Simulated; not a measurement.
# ZrB12, r2SCAN: a self-consistent calculation at fixed positions

Program: an electronic-structure code (development build), plane waves with its own PAW datasets. The cell is a known structure type with other elements put in, at an estimated volume, with no exact symmetry. It was generated, and needn't be a real material.

## Input

Lengths are in Å, energies in eV and positions fractional. Keys for the starting density, mixing and convergence are left out.

```yaml
crystal:
  lattice:
    - [0.12968972, 3.86194849, 3.8605456]
    - [3.79111185, 0.163463, 3.82677232]
    - [3.76503242, 3.80209677, 0.18954143]
  atoms:
    - { symbol: Zr, position: [0.013862, 0.004808, 0.999463] }
    - { symbol: B, position: [0.841317, 0.461883, 0.476869] }
    - { symbol: B, position: [0.890623, 0.510954, 0.127777] }
    - { symbol: B, position: [0.458594, 0.831354, 0.161563] }
    - { symbol: B, position: [0.500504, 0.85314, 0.503224] }
    - { symbol: B, position: [0.151543, 0.457937, 0.513684] }
    - { symbol: B, position: [0.451346, 0.180963, 0.526304] }
    - { symbol: B, position: [0.520291, 0.134814, 0.863659] }
    - { symbol: B, position: [0.172697, 0.480675, 0.840323] }
    - { symbol: B, position: [0.167241, 0.867527, 0.518062] }
    - { symbol: B, position: [0.473885, 0.494309, 0.862946] }
    - { symbol: B, position: [0.489166, 0.46463, 0.185442] }
    - { symbol: B, position: [0.815038, 0.180252, 0.470433] }
kpoints:
  mp_grid: { grid: [4, 4, 4], shift: [0.0, 0.5, 0.5] }
magnetization:
  spin_polarized: false
scf:
  occupations: { method: fermi_dirac }
  lower_state_search: "off"
hamiltonian:
  pseudopotentials: { kind: paw }
  xc: r2scan
basis:
  ecutwfc: 500
```

## Result

- Free energy: -6071.8615 eV per cell, -467.0663 eV per atom (its zero depends on the PAW datasets)
- Energy extrapolated to zero smearing: -6071.8281 eV per cell
- Valence electrons: 48
- k-points at the start of the run: 32
- Spin: not polarised

Electrons near each atom are the smooth valence density's integral over a sphere (radii in Å: Zr 1.40, B 1.15). The spheres may overlap, only waves up to 11 Å⁻¹ are summed, and the values aren't ionic charges.

| Atom | Electrons |
|---|---|
| Zr 1 | 9.99 |
| B 2 | 3.49 |
| B 3 | 3.57 |
| B 4 | 3.40 |
| B 5 | 3.24 |
| B 6 | 3.48 |
| B 7 | 3.84 |
| B 8 | 3.44 |
| B 9 | 3.68 |
| B 10 | 3.27 |
| B 11 | 3.34 |
| B 12 | 3.49 |
| B 13 | 3.52 |

Long-wave Fourier components of the smooth valence density, as its integral over the cell times exp(-iG·r), in electrons:

| h k l | d, Å | Re | Im |
|---|---|---|---|
| 1 1 1 | 4.501 | 2.65 | -0.15 |
| 1 0 0 | 4.297 | 2.68 | -2.49 |
| 0 1 0 | 4.248 | 2.68 | -2.24 |
| 0 0 1 | 4.208 | 2.99 | -0.10 |
| 1 0 1 | 3.744 | 7.18 | -0.85 |
| 1 1 0 | 3.742 | 5.86 | -0.83 |
| 0 1 1 | 3.710 | 6.03 | 1.37 |
| 2 1 1 | 2.728 | 1.04 | -0.95 |
| 1 2 1 | 2.689 | 1.32 | -1.60 |
| 1 1 2 | 2.670 | 1.14 | -0.69 |
| 1 -1 0 | 2.602 | 1.15 | -0.11 |
| 1 0 -1 | 2.583 | 1.63 | -0.35 |
| 0 1 -1 | 2.572 | 1.63 | 0.33 |
| 2 2 1 | 2.324 | 6.20 | -0.12 |

This state isn't known to be the ground state.
